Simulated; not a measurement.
# BeCo, a composed functional: a self-consistent calculation at fixed positions

Program: an electronic-structure code (development build), plane waves with its own PAW datasets. The cell matches entry 9008806 of the Crystallography Open Database, at 1.037 times its volume per atom.

## Input

Lengths are in Å, energies in eV and positions fractional. Keys for the starting density, mixing and convergence are left out.

```yaml
crystal:
  lattice:
    - [2.637528, 0.0, 0.0]
    - [0.0, 2.637528, 0.0]
    - [0.0, 0.0, 2.637528]
  atoms:
    - { symbol: Be, position: [0.0, 0.0, 0.0] }
    - { symbol: Co, position: [0.5, 0.5, 0.5] }
kpoints:
  mp_grid: { grid: [5, 5, 5], shift: [0, 0, 0] }
magnetization:
  spin_polarized: false
scf:
  occupations: { method: fermi_dirac }
hamiltonian:
  pseudopotentials: { kind: paw }
  xc:
    exchange: pbe
    correlation: pbe
    exx: { coeff: 0.316, omega: 0.234 }
basis:
  ecutwfc: 420
```

## Result

The hybrid ran on the mesh above. Its free energy and density were then corrected to a 7×7×7 mesh, by adding the change that a PBE run showed between the two meshes.

- Free energy: -5216.3182 eV per cell, -2608.1591 eV per atom (its zero depends on the PAW datasets)
- Valence electrons: 19
- k-points at the start of the run: 10
- Spin: not polarised

Electrons near each atom are the smooth valence density's integral over a sphere (radii in Å: Be 1.31, Co 1.39). The spheres may overlap, only waves up to 11 Å⁻¹ are summed, and the values aren't ionic charges.

| Atom | Electrons |
|---|---|
| Be 1 | 2.36 |
| Co 2 | 17.21 |

Long-wave Fourier components of the smooth valence density, as its integral over the cell times exp(-iG·r), in electrons:

| h k l | d, Å | Re | Im |
|---|---|---|---|
| 0 0 1 | 2.638 | -11.4 | 0.00 |
| 0 1 0 | 2.638 | -11.4 | 0.00 |
| 1 0 0 | 2.638 | -11.4 | 0.00 |
| 0 1 1 | 1.865 | 8.95 | 0.00 |
| 0 1 -1 | 1.865 | 8.95 | 0.00 |
| 1 0 1 | 1.865 | 8.95 | 0.00 |
| 1 0 -1 | 1.865 | 8.95 | 0.00 |
| 1 1 0 | 1.865 | 8.95 | 0.00 |
| 1 -1 0 | 1.865 | 8.95 | 0.00 |
| 1 1 1 | 1.523 | -7.30 | 0.00 |
| 1 1 -1 | 1.523 | -7.30 | 0.00 |
| 1 -1 1 | 1.523 | -7.30 | 0.00 |
| 1 -1 -1 | 1.523 | -7.30 | 0.00 |
| 0 0 2 | 1.319 | 5.84 | 0.00 |

This state isn't known to be the ground state.
